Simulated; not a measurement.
# CuO2Cr, a composed functional: a self-consistent calculation at fixed positions

Program: an electronic-structure code (development build), plane waves with its own PAW datasets. The cell is strained, with displaced atoms. It was generated, and needn't be a real material.

## Input

Lengths are in Å, energies in eV and positions fractional. Keys for the starting density, mixing and convergence are left out.

```yaml
crystal:
  lattice:
    - [2.963775, 0.032722, -0.069245]
    - [-1.45355, 2.551172, 0.052447]
    - [-0.151634, -1.67223, 5.471794]
  atoms:
    - { symbol: Cu, position: [0.985077, 0.988128, 0.995061], spin: 1.0 }
    - { symbol: O, position: [0.153488, 0.238518, 0.327774], spin: 0.0 }
    - { symbol: O, position: [0.907598, 0.780761, 0.676585], spin: 0.0 }
    - { symbol: Cr, position: [0.508202, 0.991236, 0.506458], spin: -3.0 }
kpoints:
  mp_grid: { grid: [4, 4, 2], shift: [0, 0, 0] }
magnetization:
  spin_polarized: true
scf:
  occupations: { method: fermi_dirac, width: 0.0753 }
hamiltonian:
  pseudopotentials: { kind: paw }
  xc:
    exchange: pbe
    correlation: pbe
    exx: { coeff: 0.177, omega: 0.271 }
basis:
  ecutwfc: 420
```

## Result

The hybrid ran on the mesh above. Its free energy and density were then corrected to a 7×7×4 mesh, by adding the change that a PBE run showed between the two meshes.

- Free energy: -11137.0775 eV per cell, -2784.2694 eV per atom (its zero depends on the PAW datasets)
- Valence electrons: 45
- k-points at the start of the run: 20
- Spin: collinear
- Total spin moment of the cell: about -3.0 μB

Electrons near each atom are the smooth valence density's integral over a sphere (radii in Å: Cu 1.40, O 0.95, Cr 1.40). The spheres may overlap, only waves up to 11 Å⁻¹ are summed, and the values aren't ionic charges. The spin moments are the program's own, from other spheres that don't overlap.

| Atom | Electrons | Spin moment, μB |
|---|---|---|
| Cu 1 | 19.27 | -0.01 |
| O 2 | 5.84 | -0.01 |
| O 3 | 5.90 | -0.01 |
| Cr 4 | 14.43 | -2.37 |

Long-wave Fourier components of the smooth valence density, as its integral over the cell times exp(-iG·r), in electrons:

| h k l | d, Å | Re | Im |
|---|---|---|---|
| 0 0 1 | 5.479 | 0.22 | 1.09 |
| 0 0 2 | 2.739 | 17.8 | 0.30 |
| 1 0 0 | 2.545 | 10.7 | 0.59 |
| 0 1 -1 | 2.530 | 11.6 | -0.52 |
| 1 -1 0 | 2.529 | 11.3 | 0.31 |
| 1 0 -1 | 2.495 | 23.6 | 0.32 |
| 0 1 0 | 2.461 | 22.2 | 1.36 |
| 1 -1 1 | 2.394 | 22.1 | -0.71 |
| 1 -1 -1 | 2.209 | 13.4 | 0.10 |
| 0 1 -2 | 2.163 | 13.3 | 1.33 |
| 1 0 1 | 2.158 | 12.9 | 2.16 |
| 1 0 -2 | 2.069 | -1.34 | 1.19 |
| 0 1 1 | 2.038 | -1.08 | 1.57 |
| 1 -1 2 | 1.964 | -0.74 | 3.03 |

This state isn't known to be the ground state.
